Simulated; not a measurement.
# Ge2Cd2Cs, PBE: a self-consistent calculation at fixed positions

Program: an electronic-structure code (development build), plane waves with its own PAW datasets. The cell is a known structure type with other elements put in, at an estimated volume. It was generated, and needn't be a real material.

## Input

Lengths are in Å, energies in eV and positions fractional. Keys for the starting density, mixing and convergence are left out.

```yaml
crystal:
  lattice:
    - [0.0, 4.751159, 0.0]
    - [4.751159, 0.0, 0.0]
    - [2.375579, 2.375579, -5.809455]
  atoms:
    - { symbol: Ge, position: [0.38734, 0.38734, 0.22532] }
    - { symbol: Ge, position: [0.61266, 0.61266, 0.77468] }
    - { symbol: Cd, position: [0.75, 0.25, 0.5] }
    - { symbol: Cd, position: [0.25, 0.75, 0.5] }
    - { symbol: Cs, position: [0.0, 0.0, 0.0] }
kpoints:
  mp_grid: { grid: [4, 4, 3], shift: [0.0, 0.0, 0.5] }
magnetization:
  spin_polarized: false
scf:
  occupations: { method: fermi_dirac }
  lower_state_search: "off"
hamiltonian:
  pseudopotentials: { kind: paw }
  xc: pbe
basis:
  ecutwfc: 420
```

## Result

- Free energy: -30769.7440 eV per cell, -6153.9488 eV per atom (its zero depends on the PAW datasets)
- Energy extrapolated to zero smearing: -30769.7150 eV per cell
- Valence electrons: 77
- k-points at the start of the run: 17
- Spin: not polarised

Electrons near each atom are the smooth valence density's integral over a sphere (radii in Å: Ge 1.40, Cd 1.40, Cs 1.40). The spheres may overlap, only waves up to 11 Å⁻¹ are summed, and the values aren't ionic charges.

| Atom | Electrons |
|---|---|
| Ge 1 | 12.84 |
| Ge 2 | 12.84 |
| Cd 3 | 18.69 |
| Cd 4 | 18.69 |
| Cs 5 | 6.79 |

Long-wave Fourier components of the smooth valence density, as its integral over the cell times exp(-iG·r), in electrons:

| h k l | d, Å | Re | Im |
|---|---|---|---|
| 0 0 1 | 5.809 | -25.1 | 0.00 |
| 0 1 0 | 4.398 | -12.3 | 0.00 |
| 0 1 1 | 4.398 | -12.3 | 0.00 |
| 1 0 0 | 4.398 | -12.3 | 0.00 |
| 1 0 1 | 4.398 | -12.3 | 0.00 |
| 1 1 1 | 3.360 | -4.70 | 0.00 |
| 1 -1 0 | 3.360 | -4.70 | 0.00 |
| 0 1 2 | 3.002 | 13.2 | 0.00 |
| 0 1 -1 | 3.002 | 13.2 | 0.00 |
| 1 0 2 | 3.002 | 13.2 | 0.00 |
| 1 0 -1 | 3.002 | 13.2 | 0.00 |
| 1 1 0 | 2.908 | 32.0 | 0.00 |
| 1 1 2 | 2.908 | 32.0 | 0.00 |
| 1 -1 1 | 2.908 | 32.0 | 0.00 |

This state isn't known to be the ground state.
